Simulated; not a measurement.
# Fe2O4, r2SCAN +U: a self-consistent calculation at fixed positions

Program: an electronic-structure code (development build), plane waves with its own PAW datasets. The cell is a known structure type with other elements put in, at an estimated volume. It was generated, and needn't be a real material.

## Input

Lengths are in Å, energies in eV and positions fractional. Keys for the starting density, mixing and convergence are left out.

```yaml
crystal:
  lattice:
    - [4.48376997, 0.0, 0.0]
    - [0.0, 4.48376997, 0.0]
    - [0.0, 0.0, 2.94741371]
  atoms:
    - { symbol: Fe, position: [0.0, 0.0, 0.0], spin: 4.0 }
    - { symbol: Fe, position: [0.5, 0.5, 0.5], spin: 4.0 }
    - { symbol: O, position: [0.304, 0.304, 0.0] }
    - { symbol: O, position: [0.696, 0.696, 0.0] }
    - { symbol: O, position: [0.804, 0.196, 0.5] }
    - { symbol: O, position: [0.196, 0.804, 0.5] }
kpoints:
  mp_grid: { grid: [4, 4, 6], shift: [0.5, 0.5, 0.5] }
magnetization:
  spin_polarized: true
scf:
  occupations: { method: fermi_dirac }
hamiltonian:
  pseudopotentials: { kind: paw }
  xc: r2scan
  hubbard:
    projectors: all-electron-ortho-atomic
    sites: [{ species: Fe, l: d, u_eff: 6.56 }]
basis:
  ecutwfc: 500
```

## Result

- Free energy: -11237.5203 eV per cell, -1872.9200 eV per atom (its zero depends on the PAW datasets)
- Energy extrapolated to zero smearing: -11237.4944 eV per cell
- Valence electrons: 56
- k-points at the start of the run: 9
- Spin: collinear
- Total spin moment of the cell: about 8.1 μB

Electrons near each atom are the smooth valence density's integral over a sphere (radii in Å: Fe 1.40, O 0.95). The spheres may overlap, only waves up to 11 Å⁻¹ are summed, and the values aren't ionic charges. The spin moments are the program's own, from other spheres that don't overlap.

| Atom | Electrons | Spin moment, μB |
|---|---|---|
| Fe 1 | 16.31 | 3.85 |
| Fe 2 | 16.31 | 3.85 |
| O 3 | 5.74 | -0.09 |
| O 4 | 5.74 | -0.09 |
| O 5 | 5.74 | -0.09 |
| O 6 | 5.74 | -0.09 |

Long-wave Fourier components of the smooth valence density, as its integral over the cell times exp(-iG·r), in electrons:

| h k l | d, Å | Re | Im |
|---|---|---|---|
| 1 1 0 | 3.171 | 24.6 | 0.00 |
| 1 -1 0 | 3.171 | 24.6 | 0.00 |
| 0 1 1 | 2.463 | 14.4 | 0.00 |
| 0 1 -1 | 2.463 | 14.4 | 0.00 |
| 1 0 1 | 2.463 | 14.4 | 0.00 |
| 1 0 -1 | 2.463 | 14.4 | 0.00 |
| 0 2 0 | 2.242 | 7.51 | 0.00 |
| 2 0 0 | 2.242 | 7.51 | 0.00 |
| 1 1 1 | 2.159 | -11.9 | 0.00 |
| 1 1 -1 | 2.159 | -11.9 | 0.00 |
| 1 -1 1 | 2.159 | 11.9 | 0.00 |
| 1 -1 -1 | 2.159 | 11.9 | 0.00 |
| 1 2 0 | 2.005 | 7.24 | 0.00 |
| 1 -2 0 | 2.005 | -7.24 | 0.00 |

This state isn't known to be the ground state.
